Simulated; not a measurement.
# S6CdPd, LDA: a self-consistent calculation at fixed positions

Program: an electronic-structure code (development build), plane waves with its own PAW datasets. The cell is a known structure type with other elements put in, then strained and with its atoms displaced. It was generated, and needn't be a real material.

## Input

Lengths are in Å, energies in eV and positions fractional. Keys for the starting density, mixing and convergence are left out.

```yaml
crystal:
  lattice:
    - [6.182473, -0.056652, -0.052881]
    - [-3.140299, 5.186132, -0.005977]
    - [-3.157522, 1.712249, 5.558106]
  atoms:
    - { symbol: S, position: [0.25464, 0.074935, 0.759178] }
    - { symbol: S, position: [0.912226, 0.42154, 0.751555] }
    - { symbol: S, position: [0.580011, 0.750156, 0.752544] }
    - { symbol: S, position: [0.74453, 0.910829, 0.249737] }
    - { symbol: S, position: [0.081151, 0.591604, 0.242435] }
    - { symbol: S, position: [0.419598, 0.246053, 0.257292] }
    - { symbol: Cd, position: [0.48875, 0.490804, 0.488088] }
    - { symbol: Pd, position: [0.002321, 0.998559, 0.00057] }
kpoints:
  mp_grid: { grid: [4, 4, 3], shift: [0.0, 0.0, 0.0] }
magnetization:
  spin_polarized: false
scf:
  occupations: { method: tetrahedron }
  lower_state_search: "off"
hamiltonian:
  pseudopotentials: { kind: paw }
  xc: lda
basis:
  ecutwfc: 420
```

## Result

- Free energy: -20174.7003 eV per cell, -2521.8375 eV per atom (its zero depends on the PAW datasets)
- Valence electrons: 74
- k-points at the start of the run: 26
- Spin: not polarised

Electrons near each atom are the smooth valence density's integral over a sphere (radii in Å: S 1.32, Cd 1.40, Pd 1.40). The spheres may overlap, only waves up to 11 Å⁻¹ are summed, and the values aren't ionic charges.

| Atom | Electrons |
|---|---|
| S 1 | 4.97 |
| S 2 | 4.97 |
| S 3 | 4.98 |
| S 4 | 4.97 |
| S 5 | 5.02 |
| S 6 | 5.06 |
| Cd 7 | 19.13 |
| Pd 8 | 17.34 |

Long-wave Fourier components of the smooth valence density, as its integral over the cell times exp(-iG·r), in electrons:

| h k l | d, Å | Re | Im |
|---|---|---|---|
| 0 0 1 | 5.542 | -1.43 | -1.36 |
| 1 -1 -1 | 5.103 | -2.03 | 1.01 |
| 1 0 0 | 4.982 | -2.23 | -1.26 |
| 0 1 0 | 4.943 | -1.67 | -0.20 |
| 1 0 -1 | 4.488 | 30.9 | -0.35 |
| 1 -1 0 | 4.479 | 30.2 | -0.84 |
| 0 1 1 | 4.357 | 30.3 | 2.35 |
| 1 -1 -2 | 3.295 | 26.2 | -2.19 |
| 0 1 -1 | 3.257 | 26.3 | 0.14 |
| 1 0 1 | 3.227 | 26.2 | 1.66 |
| 2 -1 -1 | 3.091 | 17.5 | -0.53 |
| 1 -2 -1 | 3.029 | 17.5 | -2.02 |
| 1 1 0 | 2.981 | 17.3 | 1.57 |
| 1 0 -2 | 2.838 | -1.83 | 1.26 |

This state isn't known to be the ground state.
